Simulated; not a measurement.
# Sr2Tb2Se12, a composed functional: a self-consistent calculation at fixed positions

Program: an electronic-structure code (development build), plane waves with its own PAW datasets. The cell is a known structure type with other elements put in, at an estimated volume. It was generated, and needn't be a real material.

## Input

Lengths are in Å, energies in eV and positions fractional. Keys for the starting density, mixing and convergence are left out.

```yaml
crystal:
  lattice:
    - [6.351734, 0.0, 0.0]
    - [0.0, 6.351734, 0.0]
    - [0.0, 0.0, 9.293883]
  atoms:
    - { symbol: Sr, position: [0.0, 0.0, 0.5] }
    - { symbol: Sr, position: [0.0, 0.0, 0.0] }
    - { symbol: Tb, position: [0.5, 0.5, 0.75] }
    - { symbol: Tb, position: [0.5, 0.5, 0.25] }
    - { symbol: Se, position: [0.2103, 0.255, 0.3184] }
    - { symbol: Se, position: [0.745, 0.2103, 0.8184] }
    - { symbol: Se, position: [0.7897, 0.745, 0.3184] }
    - { symbol: Se, position: [0.255, 0.7897, 0.8184] }
    - { symbol: Se, position: [0.7897, 0.745, 0.6816] }
    - { symbol: Se, position: [0.255, 0.7897, 0.1816] }
    - { symbol: Se, position: [0.2103, 0.255, 0.6816] }
    - { symbol: Se, position: [0.745, 0.2103, 0.1816] }
    - { symbol: Se, position: [0.344, 0.6769, 0.5] }
    - { symbol: Se, position: [0.3231, 0.344, 0.0] }
    - { symbol: Se, position: [0.656, 0.3231, 0.5] }
    - { symbol: Se, position: [0.6769, 0.656, 0.0] }
kpoints:
  mp_grid: { grid: [3, 3, 2], shift: [0.0, 0.0, 0.5] }
magnetization:
  spin_polarized: false
scf:
  occupations: { method: gaussian, width: 0.066 }
  lower_state_search: "off"
hamiltonian:
  pseudopotentials: { kind: paw }
  xc: { exchange: { slater: 0.54, b88: 0.46 }, correlation: pbe }
basis:
  ecutwfc: 420
```

## Result

- Free energy: -91436.7339 eV per cell, -5714.7959 eV per atom (its zero depends on the PAW datasets)
- Energy extrapolated to zero smearing: -91436.6521 eV per cell
- Valence electrons: 250
- k-points at the start of the run: 3
- Spin: not polarised

Electrons near each atom are the smooth valence density's integral over a sphere (radii in Å: Sr 1.40, Tb 1.40, Se 1.40). The spheres may overlap, only waves up to 11 Å⁻¹ are summed, and the values aren't ionic charges.

| Atom | Electrons |
|---|---|
| Sr 1 | 8.36 |
| Sr 2 | 8.36 |
| Tb 3 | 17.54 |
| Tb 4 | 17.54 |
| Se 5 | 14.95 |
| Se 6 | 14.95 |
| Se 7 | 14.95 |
| Se 8 | 14.95 |
| Se 9 | 14.95 |
| Se 10 | 14.95 |
| Se 11 | 14.95 |
| Se 12 | 14.95 |
| Se 13 | 14.85 |
| Se 14 | 14.85 |
| Se 15 | 14.85 |
| Se 16 | 14.85 |

Long-wave Fourier components of the smooth valence density, as its integral over the cell times exp(-iG·r), in electrons:

| h k l | d, Å | Re | Im |
|---|---|---|---|
| 0 1 0 | 6.352 | -33.7 | 0.00 |
| 1 0 0 | 6.352 | -33.7 | 0.00 |
| 0 1 1 | 5.244 | 3.29 | 0.00 |
| 0 1 -1 | 5.244 | 3.29 | 0.00 |
| 1 0 1 | 5.244 | -3.29 | 0.00 |
| 1 0 -1 | 5.244 | -3.29 | 0.00 |
| 0 0 2 | 4.647 | -32.7 | 0.00 |
| 1 1 0 | 4.491 | 55.2 | 0.00 |
| 1 -1 0 | 4.491 | 55.2 | 0.00 |
| 1 1 1 | 4.044 | 3.29 | 0.00 |
| 1 1 -1 | 4.044 | 3.29 | 0.00 |
| 1 -1 1 | 4.044 | -3.29 | 0.00 |
| 1 -1 -1 | 4.044 | -3.29 | 0.00 |
| 0 1 2 | 3.750 | 7.46 | 0.00 |

This state isn't known to be the ground state.
